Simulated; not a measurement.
# S3Sr, r2SCAN: a self-consistent calculation at fixed positions

Program: an electronic-structure code (development build), plane waves with its own PAW datasets. The cell is a known structure type with other elements put in, at an estimated volume. It was generated, and needn't be a real material.

## Input

Lengths are in Å, energies in eV and positions fractional. Keys for the starting density, mixing and convergence are left out.

```yaml
crystal:
  lattice:
    - [0.0, 3.936617, 3.936617]
    - [3.936617, 0.0, 3.936617]
    - [3.936617, 3.936617, 0.0]
  atoms:
    - { symbol: S, position: [0.5, 0.5, 0.5] }
    - { symbol: Sr, position: [0.0, 0.0, 0.0] }
    - { symbol: S, position: [0.25, 0.25, 0.25] }
    - { symbol: S, position: [0.75, 0.75, 0.75] }
kpoints:
  mp_grid: { grid: [4, 4, 4], shift: [0.0, 0.0, 0.0] }
magnetization:
  spin_polarized: false
scf:
  occupations: { method: fermi_dirac }
  lower_state_search: "off"
hamiltonian:
  pseudopotentials: { kind: paw }
  xc: r2scan
basis:
  ecutwfc: 500
```

## Result

- Free energy: -6272.3899 eV per cell, -1568.0975 eV per atom (its zero depends on the PAW datasets)
- Energy extrapolated to zero smearing: -6272.2440 eV per cell
- Valence electrons: 28
- k-points at the start of the run: 8
- Spin: not polarised

Electrons near each atom are the smooth valence density's integral over a sphere (radii in Å: S 1.32, Sr 1.40). The spheres may overlap, only waves up to 11 Å⁻¹ are summed, and the values aren't ionic charges.

| Atom | Electrons |
|---|---|
| S 1 | 4.74 |
| Sr 2 | 7.86 |
| S 3 | 4.95 |
| S 4 | 4.95 |

Long-wave Fourier components of the smooth valence density, as the integral over the cell of the density times exp(-iG·r), in electrons:

| h k l | d, Å | Re | Im |
|---|---|---|---|
| 0 0 1 | 4.546 | 2.42 | 0.00 |
| 0 1 0 | 4.546 | 2.42 | 0.00 |
| 1 0 0 | 4.546 | 2.42 | 0.00 |
| 1 1 1 | 4.546 | 2.42 | 0.00 |
| 0 1 1 | 3.937 | 2.05 | 0.00 |
| 1 0 1 | 3.937 | 2.05 | 0.00 |
| 1 1 0 | 3.937 | 2.05 | 0.00 |
| 0 1 -1 | 2.784 | 10.7 | 0.00 |
| 1 0 -1 | 2.784 | 10.7 | 0.00 |
| 1 1 2 | 2.784 | 10.7 | 0.00 |
| 1 2 1 | 2.784 | 10.7 | 0.00 |
| 1 -1 0 | 2.784 | 10.7 | 0.00 |
| 2 1 1 | 2.784 | 10.7 | 0.00 |
| 0 1 2 | 2.374 | 1.93 | 0.00 |

This state isn't known to be the ground state.
